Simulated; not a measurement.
# DyRh2Ge2, r2SCAN: a self-consistent calculation at fixed positions

Program: an electronic-structure code (development build), plane waves with its own PAW datasets. The cell is a known structure type with other elements put in, at an estimated volume. It was generated, and needn't be a real material.

## Input

Lengths are in Å, energies in eV and positions fractional. Keys for the starting density, mixing and convergence are left out.

```yaml
crystal:
  lattice:
    - [0.0, 4.134658, 0.0]
    - [4.134658, 0.0, 0.0]
    - [2.067329, 2.067329, -5.153821]
  atoms:
    - { symbol: Dy, position: [0.0, 0.0, 0.0] }
    - { symbol: Rh, position: [0.75, 0.25, 0.5] }
    - { symbol: Rh, position: [0.25, 0.75, 0.5] }
    - { symbol: Ge, position: [0.375, 0.375, 0.25] }
    - { symbol: Ge, position: [0.625, 0.625, 0.75] }
kpoints:
  mp_grid: { grid: [5, 5, 4], shift: [0.0, 0.0, 0.5] }
magnetization:
  spin_polarized: false
scf:
  occupations: { method: fermi_dirac }
  lower_state_search: standard
hamiltonian:
  pseudopotentials: { kind: paw }
  xc: r2scan
basis:
  ecutwfc: 500
```

## Result

- Free energy: -32054.5886 eV per cell, -6410.9177 eV per atom (its zero depends on the PAW datasets)
- Energy extrapolated to zero smearing: -32054.4197 eV per cell
- Valence electrons: 82
- k-points at the start of the run: 50 (the crystal's symmetry wasn't imposed)
- Spin: not polarised

Electrons near each atom are the smooth valence density's integral over a sphere (radii in Å: Dy 1.40, Rh 1.40, Ge 1.40). The spheres may overlap, only waves up to 11 Å⁻¹ are summed, and the values aren't ionic charges.

| Atom | Electrons |
|---|---|
| Dy 1 | 17.89 |
| Rh 2 | 16.50 |
| Rh 3 | 16.50 |
| Ge 4 | 13.45 |
| Ge 5 | 13.45 |

Long-wave Fourier components of the smooth valence density, as its integral over the cell times exp(-iG·r), in electrons:

| h k l | d, Å | Re | Im |
|---|---|---|---|
| 0 0 1 | 5.154 | -12.3 | 0.00 |
| 0 1 0 | 3.837 | -0.82 | 0.00 |
| 0 1 1 | 3.837 | -0.82 | 0.00 |
| 1 0 0 | 3.837 | -0.82 | 0.00 |
| 1 0 1 | 3.837 | -0.82 | 0.00 |
| 1 1 1 | 2.924 | 10.4 | 0.00 |
| 1 -1 0 | 2.924 | 10.4 | 0.00 |
| 0 1 2 | 2.643 | 24.1 | 0.00 |
| 0 1 -1 | 2.643 | 24.1 | 0.00 |
| 1 0 2 | 2.643 | 24.1 | 0.00 |
| 1 0 -1 | 2.643 | 24.1 | 0.00 |
| 0 0 2 | 2.577 | 11.9 | 0.00 |
| 1 1 0 | 2.543 | 29.4 | 0.00 |
| 1 1 2 | 2.543 | 29.4 | 0.00 |

This state isn't known to be the ground state.
